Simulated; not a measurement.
# Ca2Si4O10, r2SCAN: a self-consistent calculation at fixed positions

Program: an electronic-structure code (development build), plane waves with its own PAW datasets. The cell is strained, with displaced atoms. It was generated, and needn't be a real material.

## Input

Lengths are in Å, energies in eV and positions fractional. Keys for the starting density, mixing and convergence are left out.

```yaml
crystal:
  lattice:
    - [-6.815999, -0.233393, 0.062319]
    - [-1.477339, -4.265712, 2.938596]
    - [-1.177998, 4.284204, 3.093357]
  atoms:
    - { symbol: Ca, position: [0.755853, 0.82365, 0.673364] }
    - { symbol: Ca, position: [0.254219, 0.165747, 0.327348] }
    - { symbol: Si, position: [0.503408, 0.493413, 0.994482] }
    - { symbol: Si, position: [0.019914, 0.476275, 0.996029] }
    - { symbol: Si, position: [0.251923, 0.818294, 0.686358] }
    - { symbol: Si, position: [0.757127, 0.183279, 0.310125] }
    - { symbol: O, position: [0.240377, 0.439775, 0.060603] }
    - { symbol: O, position: [0.752789, 0.55942, 0.943056] }
    - { symbol: O, position: [0.093426, 0.120613, 0.751168] }
    - { symbol: O, position: [0.414377, 0.736607, 0.365528] }
    - { symbol: O, position: [0.911935, 0.886727, 0.236643] }
    - { symbol: O, position: [0.579188, 0.268123, 0.63472] }
    - { symbol: O, position: [0.609407, 0.203568, 0.10802] }
    - { symbol: O, position: [0.898475, 0.398869, 0.308638] }
    - { symbol: O, position: [0.398578, 0.783072, 0.900369] }
    - { symbol: O, position: [0.106011, 0.595815, 0.701434] }
kpoints:
  mp_grid: { grid: [3, 4, 4], shift: [0.5, 0.0, 0.5] }
magnetization:
  spin_polarized: false
scf:
  occupations: { method: fermi_dirac, width: 0.0151 }
  lower_state_search: "off"
hamiltonian:
  pseudopotentials: { kind: paw }
  xc: r2scan
basis:
  ecutwfc: 500
```

## Result

- Free energy: -11907.0393 eV per cell, -744.1900 eV per atom (its zero depends on the PAW datasets)
- Energy extrapolated to zero smearing: -11907.0393 eV per cell
- Valence electrons: 96
- k-points at the start of the run: 24
- Spin: not polarised

Electrons near each atom are the smooth valence density's integral over a sphere (radii in Å: Ca 1.40, Si 1.40, O 0.95). The spheres may overlap, only waves up to 11 Å⁻¹ are summed, and the values aren't ionic charges.

| Atom | Electrons |
|---|---|
| Ca 1 | 8.53 |
| Ca 2 | 8.56 |
| Si 3 | 5.27 |
| Si 4 | 5.55 |
| Si 5 | 6.40 |
| Si 6 | 6.87 |
| O 7 | 5.99 |
| O 8 | 5.85 |
| O 9 | 5.96 |
| O 10 | 5.83 |
| O 11 | 5.95 |
| O 12 | 5.82 |
| O 13 | 5.95 |
| O 14 | 5.86 |
| O 15 | 5.94 |
| O 16 | 5.83 |

Long-wave Fourier components of the smooth valence density, as its integral over the cell times exp(-iG·r), in electrons:

| h k l | d, Å | Re | Im |
|---|---|---|---|
| 1 0 0 | 6.199 | 0.41 | -0.47 |
| 0 0 1 | 4.998 | 4.20 | -0.12 |
| 0 1 0 | 4.827 | -4.69 | -0.38 |
| 1 1 0 | 4.776 | -3.43 | -0.25 |
| 1 0 1 | 4.620 | -3.85 | 0.29 |
| 0 1 -1 | 4.265 | 1.97 | 1.50 |
| 1 1 -1 | 3.649 | 2.01 | 0.86 |
| 1 0 -1 | 3.425 | -1.01 | 0.16 |
| 1 -1 1 | 3.392 | -0.59 | 1.93 |
| 1 1 1 | 3.285 | -0.09 | 0.07 |
| 1 -1 0 | 3.261 | 0.31 | 0.39 |
| 2 1 0 | 3.214 | -16.5 | 0.75 |
| 2 0 0 | 3.099 | -7.89 | 0.02 |
| 2 0 1 | 3.075 | 14.1 | -0.97 |

This state isn't known to be the ground state.
